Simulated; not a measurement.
# Ru4Tb2Si4, PBEsol +U: a self-consistent calculation at fixed positions

Program: an electronic-structure code (development build), plane waves with its own PAW datasets. The cell matches entry 1538172 of the Crystallography Open Database, at 0.995 times its volume per atom.

## Input

Lengths are in Å, energies in eV and positions fractional. Keys for the starting density, mixing and convergence are left out.

```yaml
crystal:
  lattice:
    - [0.0, 0.0, 9.55743115]
    - [-4.14941435, 4.14941435, 0.0]
    - [2.07470718, 2.07470718, -4.77871557]
  atoms:
    - { symbol: Ru, position: [0.0, 0.75, 0.5], spin: 2.0 }
    - { symbol: Ru, position: [0.5, 0.25, 0.5], spin: 2.0 }
    - { symbol: Ru, position: [0.0, 0.25, 0.5], spin: 2.0 }
    - { symbol: Ru, position: [0.5, 0.75, 0.5], spin: 2.0 }
    - { symbol: Tb, position: [0.0, 0.0, 0.0], spin: 6.0 }
    - { symbol: Tb, position: [0.5, 0.5, 0.0], spin: 6.0 }
    - { symbol: Si, position: [0.371, 0.0, 0.0] }
    - { symbol: Si, position: [0.871, 0.5, 0.0] }
    - { symbol: Si, position: [0.129, 0.5, 0.0] }
    - { symbol: Si, position: [0.629, 0.0, 0.0] }
kpoints:
  mp_grid: { grid: [4, 3, 6], shift: [0.0, 0.0, 0.0] }
magnetization:
  spin_polarized: true
scf:
  occupations: { method: fermi_dirac }
  lower_state_search: "off"
hamiltonian:
  pseudopotentials: { kind: paw }
  xc: pbesol
  hubbard:
    projectors: all-electron-ortho-atomic
    sites:
      - { l: d, u_eff: 1.68, site: 0 }
      - { l: d, u_eff: 1.68, site: 1 }
      - { l: d, u_eff: 1.68, site: 2 }
      - { l: d, u_eff: 1.68, site: 3 }
      - { l: f, u_eff: 3.09, site: 4 }
      - { l: f, u_eff: 3.09, site: 5 }
basis:
  ecutwfc: 420
```

## Result

- Free energy: -45428.7890 eV per cell, -4542.8789 eV per atom (its zero depends on the PAW datasets)
- Energy extrapolated to zero smearing: -45428.7120 eV per cell
- Valence electrons: 118
- k-points at the start of the run: 38 (the crystal's symmetry wasn't imposed)
- Spin: collinear
- Total spin moment of the cell: about 12.3 μB

Electrons near each atom are the smooth valence density's integral over a sphere (radii in Å: Ru 1.40, Tb 1.40, Si 1.40). The spheres may overlap, only waves up to 11 Å⁻¹ are summed, and the values aren't ionic charges. The spin moments are the program's own, from other spheres that don't overlap.

| Atom | Electrons | Spin moment, μB |
|---|---|---|
| Ru 1 | 15.54 | 0.00 |
| Ru 2 | 15.54 | 0.00 |
| Ru 3 | 15.54 | 0.00 |
| Ru 4 | 15.54 | 0.00 |
| Tb 5 | 16.69 | 6.05 |
| Tb 6 | 16.69 | 6.05 |
| Si 7 | 4.00 | 0.00 |
| Si 8 | 4.00 | 0.00 |
| Si 9 | 4.00 | 0.00 |
| Si 10 | 4.00 | 0.00 |

Long-wave Fourier components of the smooth valence density, as its integral over the cell times exp(-iG·r), in electrons:

| h k l | d, Å | Re | Im |
|---|---|---|---|
| 2 0 -1 | 4.779 | -22.6 | 0.00 |
| 1 1 0 | 3.806 | 21.9 | 0.00 |
| 1 -1 0 | 3.806 | 21.9 | 0.00 |
| 1 1 -1 | 3.806 | 21.9 | 0.00 |
| 1 -1 -1 | 3.806 | 21.9 | 0.00 |
| 0 0 1 | 2.934 | -11.5 | 0.00 |
| 0 2 0 | 2.934 | -11.5 | 0.00 |
| 3 1 -1 | 2.527 | 21.5 | 0.00 |
| 3 -1 -1 | 2.527 | 21.5 | 0.00 |
| 3 1 -2 | 2.527 | 21.5 | 0.00 |
| 3 -1 -2 | 2.527 | 21.5 | 0.00 |
| 2 0 0 | 2.500 | 51.2 | 0.00 |
| 2 0 -2 | 2.500 | 51.2 | 0.00 |
| 2 2 -1 | 2.500 | 51.2 | 0.00 |

This state isn't known to be the ground state. An open f shell has many self-consistent states, and a run often ends in a higher one.
